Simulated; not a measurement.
# O2Er2Se, r2SCAN: a self-consistent calculation at fixed positions

Program: an electronic-structure code (development build), plane waves with its own PAW datasets. The cell matches entry 2310837 of the Crystallography Open Database, at 1.049 times its volume per atom.

## Input

Lengths are in Å, energies in eV and positions fractional. Keys for the starting density, mixing and convergence are left out.

```yaml
crystal:
  lattice:
    - [3.85321, 0.0, 0.0]
    - [-1.926605, 3.336979, 0.0]
    - [0.0, 0.0, 6.851845]
  atoms:
    - { symbol: O, position: [0.3333, 0.6667, 0.62] }
    - { symbol: O, position: [0.6667, 0.3333, 0.38] }
    - { symbol: Er, position: [0.3333, 0.6667, 0.29] }
    - { symbol: Er, position: [0.6667, 0.3333, 0.71] }
    - { symbol: Se, position: [0.0, 0.0, 0.0] }
kpoints:
  mp_grid: { grid: [5, 5, 3], shift: [0.0, 0.0, 0.5] }
magnetization:
  spin_polarized: false
scf:
  occupations: { method: fermi_dirac, width: 0.0103 }
  lower_state_search: standard
hamiltonian:
  pseudopotentials: { kind: paw }
  xc: r2scan
basis:
  ecutwfc: 500
```

## Result

- Free energy: -30817.9695 eV per cell, -6163.5939 eV per atom (its zero depends on the PAW datasets)
- Energy extrapolated to zero smearing: -30817.9621 eV per cell
- Valence electrons: 72
- k-points at the start of the run: 24
- Spin: not polarised

Electrons near each atom are the smooth valence density's integral over a sphere (radii in Å: O 0.95, Er 1.40, Se 1.40). The spheres may overlap, only waves up to 11 Å⁻¹ are summed, and the values aren't ionic charges.

| Atom | Electrons |
|---|---|
| O 1 | 5.71 |
| O 2 | 5.71 |
| Er 3 | 19.97 |
| Er 4 | 19.97 |
| Se 5 | 15.16 |

Long-wave Fourier components of the smooth valence density, as its integral over the cell times exp(-iG·r), in electrons:

| h k l | d, Å | Re | Im |
|---|---|---|---|
| 0 0 1 | 6.852 | -3.47 | 0.00 |
| 0 0 2 | 3.426 | -14.9 | 0.00 |
| 0 1 0 | 3.337 | -8.66 | 0.00 |
| 1 0 0 | 3.337 | -8.66 | 0.00 |
| 1 -1 0 | 3.337 | -8.67 | 0.00 |
| 0 1 1 | 3.000 | 36.8 | 0.00 |
| 0 1 -1 | 3.000 | -0.93 | 0.00 |
| 1 0 1 | 3.000 | -0.93 | 0.00 |
| 1 0 -1 | 3.000 | 36.8 | 0.00 |
| 1 -1 1 | 3.000 | 36.8 | 0.00 |
| 1 -1 -1 | 3.000 | -0.94 | 0.00 |
| 0 1 2 | 2.390 | 16.0 | 0.00 |
| 0 1 -2 | 2.390 | 23.3 | 0.00 |
| 1 0 2 | 2.390 | 23.3 | 0.00 |

This state isn't known to be the ground state.
